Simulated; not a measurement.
# Ba4Bi3BrMg2, PBE: a self-consistent calculation at fixed positions

Program: an electronic-structure code (development build), plane waves with its own PAW datasets. The cell is a crystal's, with a point defect. It was generated, and needn't be a real material.

## Input

Lengths are in Å, energies in eV and positions fractional. Keys for the starting density, mixing and convergence are left out.

```yaml
crystal:
  lattice:
    - [0.034475, 0.017763, 7.253199]
    - [7.158798, -3.597625, 3.652311]
    - [7.135403, 3.619427, -3.582647]
  atoms:
    - { symbol: Ba, position: [0.330547, 0.064708, 0.665004] }
    - { symbol: Ba, position: [0.657696, 0.929036, 0.322839] }
    - { symbol: Ba, position: [0.176306, 0.648251, 0.046276] }
    - { symbol: Ba, position: [0.931833, 0.272176, 0.987944] }
    - { symbol: Bi, position: [0.341907, 0.831253, 0.407169] }
    - { symbol: Br, position: [0.780204, 0.14015, 0.633906] }
    - { symbol: Bi, position: [0.182112, 0.407348, 0.80361] }
    - { symbol: Bi, position: [0.741703, 0.645946, 0.146809] }
    - { symbol: Mg, position: [0.233914, 0.468705, 0.46536] }
    - { symbol: Mg, position: [0.700598, 0.496691, 0.530188] }
kpoints:
  mp_grid: { grid: [4, 3, 3], shift: [0.0, 0.0, 0.0] }
magnetization:
  spin_polarized: false
scf:
  occupations: { method: fermi_dirac }
  lower_state_search: "off"
hamiltonian:
  pseudopotentials: { kind: paw }
  xc: pbe
basis:
  ecutwfc: 420
```

## Result

- Free energy: -67623.6202 eV per cell, -6762.3620 eV per atom (its zero depends on the PAW datasets)
- Energy extrapolated to zero smearing: -67623.5358 eV per cell
- Valence electrons: 112
- k-points at the start of the run: 19
- Spin: not polarised

Electrons near each atom are the smooth valence density's integral over a sphere (radii in Å: Ba 1.40, Bi 1.40, Br 1.40, Mg 1.40). The spheres may overlap, only waves up to 11 Å⁻¹ are summed, and the values aren't ionic charges.

| Atom | Electrons |
|---|---|
| Ba 1 | 7.40 |
| Ba 2 | 7.44 |
| Ba 3 | 7.38 |
| Ba 4 | 7.43 |
| Bi 5 | 13.14 |
| Br 6 | 6.09 |
| Bi 7 | 13.03 |
| Bi 8 | 13.00 |
| Mg 9 | 8.98 |
| Mg 10 | 9.18 |

Long-wave Fourier components of the smooth valence density, as its integral over the cell times exp(-iG·r), in electrons:

| h k l | d, Å | Re | Im |
|---|---|---|---|
| 0 1 1 | 7.147 | 21.8 | -5.94 |
| 1 1 0 | 6.493 | -16.5 | -11.4 |
| 0 0 1 | 6.463 | -12.6 | -3.11 |
| 0 1 0 | 6.447 | -18.4 | 7.03 |
| 1 0 -1 | 6.443 | 5.25 | -2.88 |
| 1 0 0 | 5.135 | -0.87 | -7.81 |
| 1 1 -1 | 5.109 | 0.91 | 5.35 |
| 1 1 1 | 4.188 | -14.1 | 3.05 |
| 1 2 0 | 4.166 | 15.5 | -5.94 |
| 1 -1 -1 | 4.152 | 10.3 | 2.40 |
| 1 0 -2 | 4.147 | -21.6 | 0.59 |
| 1 2 1 | 4.000 | -10.4 | -2.55 |
| 0 1 2 | 3.985 | -12.6 | 5.94 |
| 0 2 1 | 3.974 | -22.6 | -5.51 |

This state isn't known to be the ground state.
